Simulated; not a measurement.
# Se4Cu2Re2, PBE: a self-consistent calculation at fixed positions

Program: an electronic-structure code (development build), plane waves with its own PAW datasets. The cell is a known structure type with other elements put in, at an estimated volume. It was generated, and needn't be a real material.

## Input

Lengths are in Å, energies in eV and positions fractional. Keys for the starting density, mixing and convergence are left out.

```yaml
crystal:
  lattice:
    - [0.0, 5.612645, 0.0]
    - [5.612645, 0.0, 0.0]
    - [2.806323, 2.806323, -5.456766]
  atoms:
    - { symbol: Se, position: [0.375, 0.385, 0.75] }
    - { symbol: Se, position: [0.615, 0.125, 0.25] }
    - { symbol: Se, position: [0.875, 0.865, 0.75] }
    - { symbol: Se, position: [0.135, 0.625, 0.25] }
    - { symbol: Cu, position: [0.0, 0.0, 0.0], spin: 1, spin_axis: [0.40831, 0.75108, -0.5188] }
    - { symbol: Cu, position: [0.75, 0.25, 0.5], spin: 1, spin_axis: [-0.93281, 0.35634, 0.05371] }
    - { symbol: Re, position: [0.5, 0.5, 0.0], spin: 2, spin_axis: [0.09846, -0.89571, 0.4336] }
    - { symbol: Re, position: [0.25, 0.75, 0.5], spin: 2, spin_axis: [-0.1397, 0.32152, -0.93654] }
kpoints:
  mp_grid: { grid: [4, 4, 4], shift: [0.0, 0.0, 0.5] }
magnetization:
  noncollinear: true
  spin_orbit: false
scf:
  occupations: { method: methfessel_paxton, width: 0.2372 }
hamiltonian:
  pseudopotentials: { kind: paw }
  xc: pbe
basis:
  ecutwfc: 420
```

## Result

- Free energy: -56860.5472 eV per cell, -7107.5684 eV per atom (its zero depends on the PAW datasets)
- Energy extrapolated to zero smearing: -56860.5483 eV per cell
- Valence electrons: 132
- k-points at the start of the run: 18
- Spin: spinor wavefunctions, with every site's spin moment under 0.01 μB

Electrons near each atom are the smooth valence density's integral over a sphere (radii in Å: Se 1.40, Cu 1.40, Re 1.40). The spheres may overlap, only waves up to 11 Å⁻¹ are summed, and the values aren't ionic charges.

| Atom | Electrons |
|---|---|
| Se 1 | 15.35 |
| Se 2 | 15.35 |
| Se 3 | 15.35 |
| Se 4 | 15.35 |
| Cu 5 | 18.51 |
| Cu 6 | 18.51 |
| Re 7 | 13.81 |
| Re 8 | 13.81 |

Long-wave Fourier components of the smooth valence density, as its integral over the cell times exp(-iG·r), in electrons:

| h k l | d, Å | Re | Im |
|---|---|---|---|
| 0 1 0 | 4.991 | 3.98 | -3.98 |
| 1 0 0 | 4.991 | 3.98 | 3.98 |
| 0 1 1 | 4.991 | 3.98 | 3.98 |
| 1 0 1 | 4.991 | 3.98 | -3.98 |
| 1 1 0 | 3.210 | 47.5 | 45.2 |
| 1 1 2 | 3.210 | 47.5 | -45.2 |
| 1 -1 1 | 3.210 | 47.5 | 45.2 |
| 1 -1 -1 | 3.210 | 47.5 | -45.2 |
| 0 1 2 | 3.053 | 7.27 | -7.27 |
| 0 1 -1 | 3.053 | 7.27 | 7.27 |
| 1 0 2 | 3.053 | 7.27 | 7.27 |
| 1 0 -1 | 3.053 | 7.27 | -7.27 |
| 0 2 1 | 2.806 | 2.22 | 0.00 |
| 2 0 1 | 2.806 | 2.22 | 0.00 |

This state isn't known to be the ground state.
